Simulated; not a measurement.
# Cu3HfO4, a composed functional: a self-consistent calculation at fixed positions

Program: an electronic-structure code (development build), plane waves with its own PAW datasets. The cell is a known structure type with other elements put in, then strained and with its atoms displaced. It was generated, and needn't be a real material.

## Input

Lengths are in Å, energies in eV and positions fractional. Keys for the starting density, mixing and convergence are left out.

```yaml
crystal:
  lattice:
    - [-0.001795, 5.167792, -0.021665]
    - [5.275259, -2.585688, 0.015254]
    - [-0.003157, 0.015441, -3.661015]
  atoms:
    - { symbol: Cu, position: [0.264411, 0.501514, 0.994727] }
    - { symbol: Cu, position: [0.747484, 0.484976, 0.98209] }
    - { symbol: Hf, position: [0.497401, 0.000923, 0.993909] }
    - { symbol: O, position: [0.38327, 0.2699, 0.99753] }
    - { symbol: O, position: [0.646032, 0.755542, 0.005161] }
    - { symbol: O, position: [0.88814, 0.258688, 0.006662] }
    - { symbol: O, position: [0.124742, 0.749916, 0.99773] }
    - { symbol: Cu, position: [0.004548, 0.000743, 0.993071] }
kpoints:
  mp_grid: { grid: [2, 2, 3], shift: [0, 0, 0] }
magnetization:
  spin_polarized: false
scf:
  occupations: { method: fermi_dirac }
hamiltonian:
  pseudopotentials: { kind: paw }
  xc:
    exchange: pbe
    correlation: pbe
    exx: [{ coeff: 0.159, omega: 0.825 }, { coeff: 0.083 }]
total_charge: -1
basis:
  ecutwfc: 420
```

## Result

The hybrid ran on the mesh above. Its free energy and density were then corrected to a 4×4×5 mesh, by adding the change that a PBE run showed between the two meshes.

- Free energy: -37844.9027 eV per cell, -4730.6128 eV per atom (its zero depends on the PAW datasets)
- Valence electrons: 108
- k-points at the start of the run: 8
- Spin: not polarised

Electrons near each atom are the smooth valence density's integral over a sphere (radii in Å: Cu 1.40, Hf 1.40, O 0.95). The spheres may overlap, only waves up to 11 Å⁻¹ are summed, and the values aren't ionic charges.

| Atom | Electrons |
|---|---|
| Cu 1 | 20.38 |
| Cu 2 | 20.46 |
| Hf 3 | 25.52 |
| O 4 | 6.08 |
| O 5 | 6.00 |
| O 6 | 6.02 |
| O 7 | 6.02 |
| Cu 8 | 20.27 |

Long-wave Fourier components of the smooth valence density, as its integral over the cell times exp(-iG·r), in electrons:

| h k l | d, Å | Re | Im |
|---|---|---|---|
| 0 1 0 | 5.274 | 4.42 | -1.62 |
| 1 -1 0 | 4.642 | -3.99 | -0.86 |
| 1 0 0 | 4.639 | -5.89 | -0.40 |
| 0 0 1 | 3.661 | 86.4 | 3.49 |
| 0 1 -1 | 3.010 | 2.21 | -0.55 |
| 0 1 1 | 3.005 | 2.45 | -2.18 |
| 1 -2 0 | 2.908 | -2.03 | -0.68 |
| 1 -1 1 | 2.886 | -0.56 | -0.73 |
| 1 0 1 | 2.884 | -4.45 | -0.58 |
| 1 0 -1 | 2.865 | -2.85 | -0.27 |
| 1 -1 -1 | 2.863 | -3.47 | -0.55 |
| 0 2 0 | 2.637 | 40.4 | 3.76 |
| 2 -1 0 | 2.584 | 39.9 | -2.00 |
| 2 -2 0 | 2.321 | 2.78 | 4.07 |

This state isn't known to be the ground state.
